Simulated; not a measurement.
# PdN2H6, LC-ωPBE: a self-consistent calculation at fixed positions

Program: an electronic-structure code (development build), plane waves with its own PAW datasets. The system is an isolated atom, molecule or cluster in a periodic box.

## Input

Lengths are in Å, energies in eV and positions fractional. Keys for the starting density, mixing and convergence are left out.

```yaml
crystal:
  lattice:
    - [14.626488, 0.0, 0.0]
    - [0.0, 12.765121, 0.0]
    - [0.0, 0.0, 14.910182]
  atoms:
    - { symbol: Pd, position: [0.513844436, 0.508697642, 0.49636749] }
    - { symbol: "N", position: [0.601727293, 0.533221788, 0.589180485] }
    - { symbol: H, position: [0.645384346, 0.473377648, 0.597157687] }
    - { symbol: H, position: [0.640704943, 0.593675486, 0.581120479] }
    - { symbol: H, position: [0.570818077, 0.535715742, 0.652131562] }
    - { symbol: "N", position: [0.421098007, 0.472925722, 0.398770246] }
    - { symbol: H, position: [0.431432852, 0.406324514, 0.369494014] }
    - { symbol: H, position: [0.354615654, 0.477885134, 0.419457053] }
    - { symbol: H, position: [0.421835819, 0.536619471, 0.347868438] }
kpoints:
  mp_grid: { grid: [1, 1, 1], shift: [0, 0, 0] }
magnetization:
  spin_polarized: false
scf:
  occupations: { method: fermi_dirac }
hamiltonian:
  pseudopotentials: { kind: paw }
  xc: lc_wpbe
basis:
  ecutwfc: 420
```

## Result

- Free energy: -7836.4571 eV per cell, -870.7175 eV per atom (its zero depends on the PAW datasets)
- Valence electrons: 34
- k-points at the start of the run: 1
- Spin: not polarised

Electrons near each atom are the smooth valence density's integral over a sphere (radii in Å: Pd 1.40, N 1.02, H 0.66). The spheres may overlap, only waves up to 11 Å⁻¹ are summed, and the values aren't ionic charges.

| Atom | Electrons |
|---|---|
| Pd 1 | 17.65 |
| N 2 | 5.64 |
| H 3 | 0.99 |
| H 4 | 1.06 |
| H 5 | 0.92 |
| N 6 | 5.49 |
| H 7 | 1.06 |
| H 8 | 0.95 |
| H 9 | 0.80 |

Long-wave Fourier components of the smooth valence density, as its integral over the cell times exp(-iG·r), in electrons:

| h k l | d, Å | Re | Im |
|---|---|---|---|
| 0 0 1 | 14.910 | -30.2 | -0.86 |
| 1 0 0 | 14.627 | -30.4 | 2.45 |
| 0 1 0 | 12.765 | -32.5 | 1.29 |
| 1 0 1 | 10.441 | 22.6 | -1.31 |
| 1 0 -1 | 10.441 | 32.1 | -3.53 |
| 0 1 1 | 9.697 | 27.5 | -0.41 |
| 0 1 -1 | 9.697 | 30.5 | -2.08 |
| 1 1 0 | 9.617 | 27.6 | -3.40 |
| 1 -1 0 | 9.617 | 30.8 | -1.21 |
| 1 1 1 | 8.082 | -19.2 | 2.16 |
| 1 1 -1 | 8.082 | -30.7 | 4.55 |
| 1 -1 1 | 8.082 | -24.3 | 0.29 |
| 1 -1 -1 | 8.082 | -30.8 | 2.11 |
| 0 0 2 | 7.455 | 21.1 | 1.08 |

This state isn't known to be the ground state.
